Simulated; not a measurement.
# N3Ir3O9, r2SCAN: a self-consistent calculation at fixed positions

Program: an electronic-structure code (development build), plane waves with its own PAW datasets. The cell is a known structure type with other elements put in, at an estimated volume. It was generated, and needn't be a real material.

## Input

Lengths are in Å, energies in eV and positions fractional. Keys for the starting density, mixing and convergence are left out.

```yaml
crystal:
  lattice:
    - [2.433675, 4.215248, 0.0]
    - [-2.433675, 4.215248, 0.0]
    - [0.0, -2.810162, 6.00361]
  atoms:
    - { symbol: "N", position: [0.0, 0.0, 0.0] }
    - { symbol: "N", position: [0.21859, 0.21859, 0.65577] }
    - { symbol: "N", position: [0.78141, 0.78141, 0.34423] }
    - { symbol: Ir, position: [0.5, 0.5, 0.5] }
    - { symbol: Ir, position: [0.38145, 0.38145, 0.14435] }
    - { symbol: Ir, position: [0.61855, 0.61855, 0.85565] }
    - { symbol: O, position: [0.7073, 0.2606, 0.6752] }
    - { symbol: O, position: [0.7073, 0.7073, 0.6752] }
    - { symbol: O, position: [0.2606, 0.7073, 0.6752] }
    - { symbol: O, position: [0.2927, 0.7394, 0.3248] }
    - { symbol: O, position: [0.7394, 0.2927, 0.3248] }
    - { symbol: O, position: [0.2927, 0.2927, 0.3248] }
    - { symbol: O, position: [0.5, 0.5, 0.0] }
    - { symbol: O, position: [0.0, 0.5, 0.0] }
    - { symbol: O, position: [0.5, 0.0, 0.0] }
kpoints:
  mp_grid: { grid: [5, 5, 3], shift: [0.0, 0.0, 0.5] }
magnetization:
  spin_polarized: false
scf:
  occupations: { method: fermi_dirac }
  lower_state_search: "off"
hamiltonian:
  pseudopotentials: { kind: paw }
  xc: r2scan
basis:
  ecutwfc: 500
```

## Result

- Free energy: -42043.8851 eV per cell, -2802.9257 eV per atom (its zero depends on the PAW datasets)
- Energy extrapolated to zero smearing: -42043.6875 eV per cell
- Valence electrons: 120
- k-points at the start of the run: 24
- Spin: not polarised

Electrons near each atom are the smooth valence density's integral over a sphere (radii in Å: N 1.02, Ir 1.40, O 0.95). The spheres may overlap, only waves up to 11 Å⁻¹ are summed, and the values aren't ionic charges.

| Atom | Electrons |
|---|---|
| N 1 | 4.23 |
| N 2 | 4.22 |
| N 3 | 4.22 |
| Ir 4 | 22.74 |
| Ir 5 | 21.73 |
| Ir 6 | 21.73 |
| O 7 | 6.38 |
| O 8 | 6.38 |
| O 9 | 6.38 |
| O 10 | 6.38 |
| O 11 | 6.38 |
| O 12 | 6.38 |
| O 13 | 6.36 |
| O 14 | 6.36 |
| O 15 | 6.36 |

Long-wave Fourier components of the smooth valence density, as its integral over the cell times exp(-iG·r), in electrons:

| h k l | d, Å | Re | Im |
|---|---|---|---|
| 0 0 1 | 6.004 | 4.26 | 0.00 |
| 0 1 0 | 4.104 | -35.8 | 0.00 |
| 1 0 0 | 4.104 | -35.8 | 0.00 |
| 1 1 -1 | 4.104 | -35.8 | 0.00 |
| 0 1 -1 | 3.818 | 16.4 | 0.00 |
| 1 0 -1 | 3.818 | 16.4 | 0.00 |
| 1 1 0 | 3.818 | 16.4 | 0.00 |
| 0 1 1 | 3.077 | -11.2 | 0.00 |
| 1 0 1 | 3.077 | -11.2 | 0.00 |
| 1 1 -2 | 3.077 | -11.3 | 0.00 |
| 0 0 2 | 3.002 | 3.23 | 0.00 |
| 0 1 -2 | 2.739 | 6.28 | 0.00 |
| 1 0 -2 | 2.739 | 6.28 | 0.00 |
| 1 1 1 | 2.739 | 6.28 | 0.00 |

This state isn't known to be the ground state.
